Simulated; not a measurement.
# EuPd5, a composed functional +U: a self-consistent calculation at fixed positions

Program: an electronic-structure code (development build), plane waves with its own PAW datasets. The cell is a known structure type with other elements put in, at an estimated volume. It was generated, and needn't be a real material.

## Input

Lengths are in Å, energies in eV and positions fractional. Keys for the starting density, mixing and convergence are left out.

```yaml
crystal:
  lattice:
    - [2.644574, 4.580533, 0.0]
    - [-2.644574, 4.580533, 0.0]
    - [0.0, 0.0, 4.340657]
  atoms:
    - { symbol: Eu, position: [0.0, 0.0, 0.0] }
    - { symbol: Pd, position: [0.5, 0.5, 0.5] }
    - { symbol: Pd, position: [0.5, 0.0, 0.5] }
    - { symbol: Pd, position: [0.0, 0.5, 0.5] }
    - { symbol: Pd, position: [0.3333, 0.3334, 0.0] }
    - { symbol: Pd, position: [0.6666, 0.6667, 0.0] }
kpoints:
  mp_grid: { grid: [4, 4, 4], shift: [0.0, 0.0, 0.5] }
magnetization:
  spin_polarized: false
scf:
  occupations: { method: gaussian, width: 0.0171 }
hamiltonian:
  pseudopotentials: { kind: paw }
  xc: { exchange: pbe, correlation: lda }
  hubbard:
    projectors: all-electron-ortho-atomic
    sites:
      - { species: Eu, l: f, u: 6.21, j: 0.53 }
      - { species: Pd, l: d, u: 2.44, j: 0.77 }
basis:
  ecutwfc: 420
```

## Result

- Free energy: -43955.4129 eV per cell, -7325.9022 eV per atom (its zero depends on the PAW datasets)
- Energy extrapolated to zero smearing: -43955.4118 eV per cell
- Valence electrons: 107
- k-points at the start of the run: 32 (the crystal's symmetry wasn't imposed)
- Spin: not polarised

Electrons near each atom are the smooth valence density's integral over a sphere (radii in Å: Eu 1.40, Pd 1.40). The spheres may overlap, only waves up to 11 Å⁻¹ are summed, and the values aren't ionic charges.

| Atom | Electrons |
|---|---|
| Eu 1 | 14.52 |
| Pd 2 | 17.54 |
| Pd 3 | 17.54 |
| Pd 4 | 17.53 |
| Pd 5 | 17.53 |
| Pd 6 | 17.53 |

Eigenvalues of the Hubbard occupation matrices (for one spin):

- Eu 1 4f: 0.01 0.02 0.02 0.02 1.00 1.00 1.00
- Pd 2 4d: 0.94 0.94 0.95 0.95 0.97
- Pd 3 4d: 0.94 0.94 0.95 0.95 0.97
- Pd 4 4d: 0.94 0.94 0.95 0.95 0.97
- Pd 5 4d: 0.94 0.95 0.95 0.95 0.95
- Pd 6 4d: 0.94 0.95 0.95 0.95 0.95

Long-wave Fourier components of the smooth valence density, as the integral over the cell of the density times exp(-iG·r), in electrons:

| h k l | d, Å | Re | Im |
|---|---|---|---|
| 0 1 0 | 4.580 | -17.1 | 0.00 |
| 1 0 0 | 4.580 | -17.1 | 0.00 |
| 1 1 0 | 4.580 | -17.1 | 0.00 |
| 0 0 1 | 4.341 | -2.14 | 0.00 |
| 0 1 1 | 3.151 | 9.88 | 0.00 |
| 0 1 -1 | 3.151 | 9.88 | 0.00 |
| 1 0 1 | 3.151 | 9.88 | 0.00 |
| 1 0 -1 | 3.151 | 9.88 | 0.00 |
| 1 1 1 | 3.151 | 9.88 | 0.00 |
| 1 1 -1 | 3.151 | 9.88 | 0.00 |
| 1 -1 0 | 2.645 | 18.7 | 0.01 |
| 1 2 0 | 2.645 | 18.7 | -0.01 |
| 2 1 0 | 2.645 | 18.7 | 0.01 |
| 0 2 0 | 2.290 | 24.9 | 0.01 |

This state isn't known to be the ground state. Spin polarisation was switched off, and a magnetic state may lie much lower.
